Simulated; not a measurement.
# Ce2H2Ge2Co2, PBE: a self-consistent calculation at fixed positions

Program: an electronic-structure code (development build), plane waves with its own PAW datasets. The cell is strained, with displaced atoms. It was generated, and needn't be a real material.

## Input

Lengths are in Å, energies in eV and positions fractional. Keys for the starting density, mixing and convergence are left out.

```yaml
crystal:
  lattice:
    - [3.92936, -0.054881, 0.023907]
    - [-0.054881, 4.032156, -0.078903]
    - [0.045772, -0.151068, 7.79984]
  atoms:
    - { symbol: Ce, position: [0.205784, 0.256077, 0.666908] }
    - { symbol: Ce, position: [0.760589, 0.778697, 0.329894] }
    - { symbol: H, position: [0.252654, 0.721038, 0.47483] }
    - { symbol: H, position: [0.734397, 0.244105, 0.52474] }
    - { symbol: Ge, position: [0.265705, 0.244125, 0.166858] }
    - { symbol: Ge, position: [0.70564, 0.787897, 0.839509] }
    - { symbol: Co, position: [0.7419, 0.218503, 0.980023] }
    - { symbol: Co, position: [0.223129, 0.743283, 0.985314] }
kpoints:
  mp_grid: { grid: [5, 5, 3], shift: [0.0, 0.5, 0.0] }
magnetization:
  spin_polarized: false
scf:
  occupations: { method: fermi_dirac }
  lower_state_search: "off"
hamiltonian:
  pseudopotentials: { kind: paw }
  xc: pbe
basis:
  ecutwfc: 420
```

## Result

- Free energy: -32028.9813 eV per cell, -4003.6227 eV per atom (its zero depends on the PAW datasets)
- Energy extrapolated to zero smearing: -32028.7771 eV per cell
- Valence electrons: 88
- k-points at the start of the run: 38
- Spin: not polarised

Electrons near each atom are the smooth valence density's integral over a sphere (radii in Å: Ce 1.40, H 0.66, Ge 1.40, Co 1.39). The spheres may overlap, only waves up to 11 Å⁻¹ are summed, and the values aren't ionic charges.

| Atom | Electrons |
|---|---|
| Ce 1 | 9.35 |
| Ce 2 | 9.32 |
| H 3 | 0.67 |
| H 4 | 0.68 |
| Ge 5 | 13.19 |
| Ge 6 | 13.70 |
| Co 7 | 17.10 |
| Co 8 | 16.91 |

Long-wave Fourier components of the smooth valence density, as its integral over the cell times exp(-iG·r), in electrons:

| h k l | d, Å | Re | Im |
|---|---|---|---|
| 0 0 1 | 7.795 | 33.8 | 3.15 |
| 0 1 0 | 4.029 | 6.14 | -0.17 |
| 1 0 0 | 3.928 | -0.31 | 0.05 |
| 0 0 2 | 3.897 | 11.9 | 6.40 |
| 0 1 -1 | 3.637 | 10.3 | -0.27 |
| 0 1 1 | 3.524 | -3.75 | 1.63 |
| 1 0 1 | 3.524 | -9.88 | -0.10 |
| 1 0 -1 | 3.492 | 7.20 | 0.70 |
| 0 1 -2 | 2.857 | 23.4 | -1.88 |
| 1 -1 0 | 2.852 | -0.25 | 5.54 |
| 1 0 2 | 2.782 | -20.7 | -1.40 |
| 1 1 0 | 2.775 | -1.12 | 5.99 |
| 1 0 -2 | 2.751 | 24.8 | 2.54 |
| 0 1 2 | 2.749 | -21.8 | 3.90 |

This state isn't known to be the ground state.
